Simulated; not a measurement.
# K2LiAlF6, B3LYP5: a self-consistent calculation at fixed positions

Program: an electronic-structure code (development build), plane waves with its own PAW datasets. The cell is strained, with displaced atoms. It was generated, and needn't be a real material.

## Input

Lengths are in Å, energies in eV and positions fractional. Keys for the starting density, mixing and convergence are left out.

```yaml
crystal:
  lattice:
    - [0.080927, 4.214392, 4.145068]
    - [3.939578, -0.031339, 4.257334]
    - [3.708099, 4.095179, 0.200139]
  atoms:
    - { symbol: K, position: [0.290866, 0.241659, 0.207259] }
    - { symbol: K, position: [0.756124, 0.751234, 0.745836] }
    - { symbol: Li, position: [0.523941, 0.484286, 0.508068] }
    - { symbol: Al, position: [0.010303, 0.986211, 0.990205] }
    - { symbol: F, position: [0.762798, 0.21877, 0.248824] }
    - { symbol: F, position: [0.22747, 0.75962, 0.234679] }
    - { symbol: F, position: [0.225511, 0.794683, 0.744669] }
    - { symbol: F, position: [0.777644, 0.227489, 0.768431] }
    - { symbol: F, position: [0.234544, 0.206148, 0.788514] }
    - { symbol: F, position: [0.75441, 0.766066, 0.247228] }
kpoints:
  mp_grid: { grid: [3, 2, 3], shift: [0, 0, 0] }
magnetization:
  spin_polarized: false
scf:
  occupations: { method: fermi_dirac, width: 0.0449 }
hamiltonian:
  pseudopotentials: { kind: paw }
  xc: b3lyp5
basis:
  ecutwfc: 420
```

## Result

The hybrid ran on the mesh above. Its free energy and density were then corrected to a 4×4×4 mesh, by adding the change that a BLYP run showed between the two meshes.

- Free energy: -8704.6524 eV per cell, -870.4652 eV per atom (its zero depends on the PAW datasets)
- Valence electrons: 66
- k-points at the start of the run: 10
- Spin: not polarised

Electrons near each atom are the smooth valence density's integral over a sphere (radii in Å: K 1.40, Li 1.40, Al 1.40, F 0.96). The spheres may overlap, only waves up to 11 Å⁻¹ are summed, and the values aren't ionic charges.

| Atom | Electrons |
|---|---|
| K 1 | 7.86 |
| K 2 | 7.85 |
| Li 3 | 2.87 |
| Al 4 | 4.38 |
| F 5 | 6.79 |
| F 6 | 6.76 |
| F 7 | 6.84 |
| F 8 | 6.78 |
| F 9 | 6.79 |
| F 10 | 6.76 |

Long-wave Fourier components of the smooth valence density, as its integral over the cell times exp(-iG·r), in electrons:

| h k l | d, Å | Re | Im |
|---|---|---|---|
| 0 1 0 | 4.780 | 6.28 | 0.01 |
| 1 1 1 | 4.721 | 3.54 | 0.33 |
| 1 0 0 | 4.586 | 1.91 | 0.54 |
| 0 0 1 | 4.410 | 3.34 | 0.16 |
| 1 0 1 | 4.167 | 3.11 | -0.37 |
| 1 1 0 | 4.090 | 3.43 | 0.23 |
| 0 1 1 | 3.773 | 3.57 | -1.44 |
| 2 1 1 | 2.954 | 1.66 | -1.62 |
| 1 2 1 | 2.891 | 2.10 | 0.36 |
| 0 1 -1 | 2.885 | 1.48 | -4.21 |
| 1 -1 0 | 2.853 | 1.59 | -2.91 |
| 1 1 2 | 2.744 | 0.80 | -0.17 |
| 1 0 -1 | 2.669 | 0.28 | -4.53 |
| 1 -1 1 | 2.517 | 0.90 | 0.66 |

This state isn't known to be the ground state.
